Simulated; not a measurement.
# TmTl, a composed functional: a self-consistent calculation at fixed positions

Program: an electronic-structure code (development build), plane waves with its own PAW datasets. The cell is a known structure type with other elements put in, at an estimated volume. It was generated, and needn't be a real material.

## Input

Lengths are in Å, energies in eV and positions fractional. Keys for the starting density, mixing and convergence are left out.

```yaml
crystal:
  lattice:
    - [0.0, 3.04261, 3.04261]
    - [3.04261, 0.0, 3.04261]
    - [3.04261, 3.04261, 0.0]
  atoms:
    - { symbol: Tm, position: [0.0, 0.0, 0.0] }
    - { symbol: Tl, position: [0.5, 0.5, 0.5] }
kpoints:
  mp_grid: { grid: [5, 5, 5], shift: [0.0, 0.0, 0.0] }
magnetization:
  spin_polarized: false
scf:
  occupations: { method: fermi_dirac }
  lower_state_search: "off"
hamiltonian:
  pseudopotentials: { kind: paw }
  xc: { exchange: slater, correlation: lyp }
basis:
  ecutwfc: 420
```

## Result

- Free energy: -23627.7670 eV per cell, -11813.8835 eV per atom (its zero depends on the PAW datasets)
- Energy extrapolated to zero smearing: -23627.5893 eV per cell
- Valence electrons: 36
- k-points at the start of the run: 10
- Spin: not polarised

Electrons near each atom are the smooth valence density's integral over a sphere (radii in Å: Tm 1.40, Tl 1.40). The spheres may overlap, only waves up to 11 Å⁻¹ are summed, and the values aren't ionic charges.

| Atom | Electrons |
|---|---|
| Tm 1 | 20.86 |
| Tl 2 | 11.44 |

Long-wave Fourier components of the smooth valence density, as its integral over the cell times exp(-iG·r), in electrons:

| h k l | d, Å | Re | Im |
|---|---|---|---|
| 0 0 1 | 3.513 | 9.07 | 0.00 |
| 0 1 0 | 3.513 | 9.07 | 0.00 |
| 1 0 0 | 3.513 | 9.07 | 0.00 |
| 1 1 1 | 3.513 | 9.07 | 0.00 |
| 0 1 1 | 3.043 | 22.8 | 0.00 |
| 1 0 1 | 3.043 | 22.8 | 0.00 |
| 1 1 0 | 3.043 | 22.8 | 0.00 |
| 0 1 -1 | 2.151 | 16.8 | 0.00 |
| 1 0 -1 | 2.151 | 16.8 | 0.00 |
| 1 1 2 | 2.151 | 16.8 | 0.00 |
| 1 2 1 | 2.151 | 16.8 | 0.00 |
| 1 -1 0 | 2.151 | 16.8 | 0.00 |
| 2 1 1 | 2.151 | 16.8 | 0.00 |
| 0 1 2 | 1.835 | 7.55 | 0.00 |

This state isn't known to be the ground state.
